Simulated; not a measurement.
# FeCr, PBE: a self-consistent calculation at fixed positions

Program: an electronic-structure code (development build), plane waves with its own PAW datasets. The cell is a known structure type with other elements put in, at an estimated volume. It was generated, and needn't be a real material.

## Input

Lengths are in Å, energies in eV and positions fractional. Keys for the starting density, mixing and convergence are left out.

```yaml
crystal:
  lattice:
    - [2.61165703, 0.0, 0.0]
    - [-1.30582851, 2.26176133, 0.0]
    - [0.0, 0.0, 4.23088439]
  atoms:
    - { symbol: Fe, position: [0.333333333, 0.666666667, 0.25], spin: 3.99, spin_axis: [0.0, 0.0, 1.0] }
    - { symbol: Cr, position: [0.666666667, 0.333333333, 0.75], spin: 3.0, spin_axis: [0.86603, 0.0, -0.5] }
kpoints:
  mp_grid: { grid: [8, 8, 4], shift: [0.0, 0.0, 0.0] }
magnetization:
  noncollinear: true
  spin_orbit: false
scf:
  occupations: { method: fermi_dirac, width: 0.0295 }
hamiltonian:
  pseudopotentials: { kind: paw }
  xc: pbe
basis:
  ecutwfc: 420
```

## Result

The moments were held by a constraint that the input above leaves out: spin_locking {"lock_directions": true}.

- Free energy: -7857.6052 eV per cell, -3928.8026 eV per atom (its zero depends on the PAW datasets)
- Energy extrapolated to zero smearing: -7857.6002 eV per cell
- Valence electrons: 30
- k-points at the start of the run: 30
- Spin: spinor wavefunctions, with every site's spin moment under 0.01 μB

Electrons near each atom are the smooth valence density's integral over a sphere (radii in Å: Fe 1.40, Cr 1.40). The spheres may overlap, only waves up to 11 Å⁻¹ are summed, and the values aren't ionic charges.

| Atom | Electrons |
|---|---|
| Fe 1 | 15.90 |
| Cr 2 | 13.64 |

Long-wave Fourier components of the smooth valence density, as its integral over the cell times exp(-iG·r), in electrons:

| h k l | d, Å | Re | Im |
|---|---|---|---|
| 0 0 1 | 4.231 | 0.00 | -2.10 |
| 1 -1 0 | 2.262 | -8.38 | 1.68 |
| 0 1 0 | 2.262 | -8.38 | 1.68 |
| 1 0 0 | 2.262 | -8.38 | -1.68 |
| 0 0 2 | 2.115 | -15.7 | 0.00 |
| 1 -1 1 | 1.995 | 12.8 | 0.90 |
| 1 -1 -1 | 1.995 | -12.8 | -0.90 |
| 0 1 1 | 1.995 | 12.8 | 0.90 |
| 0 1 -1 | 1.995 | -12.8 | -0.90 |
| 1 0 1 | 1.995 | -12.8 | 0.90 |
| 1 0 -1 | 1.995 | 12.8 | -0.90 |
| 0 1 2 | 1.545 | 5.44 | -1.27 |
| 0 1 -2 | 1.545 | 5.44 | -1.27 |
| 1 0 2 | 1.545 | 5.44 | 1.27 |
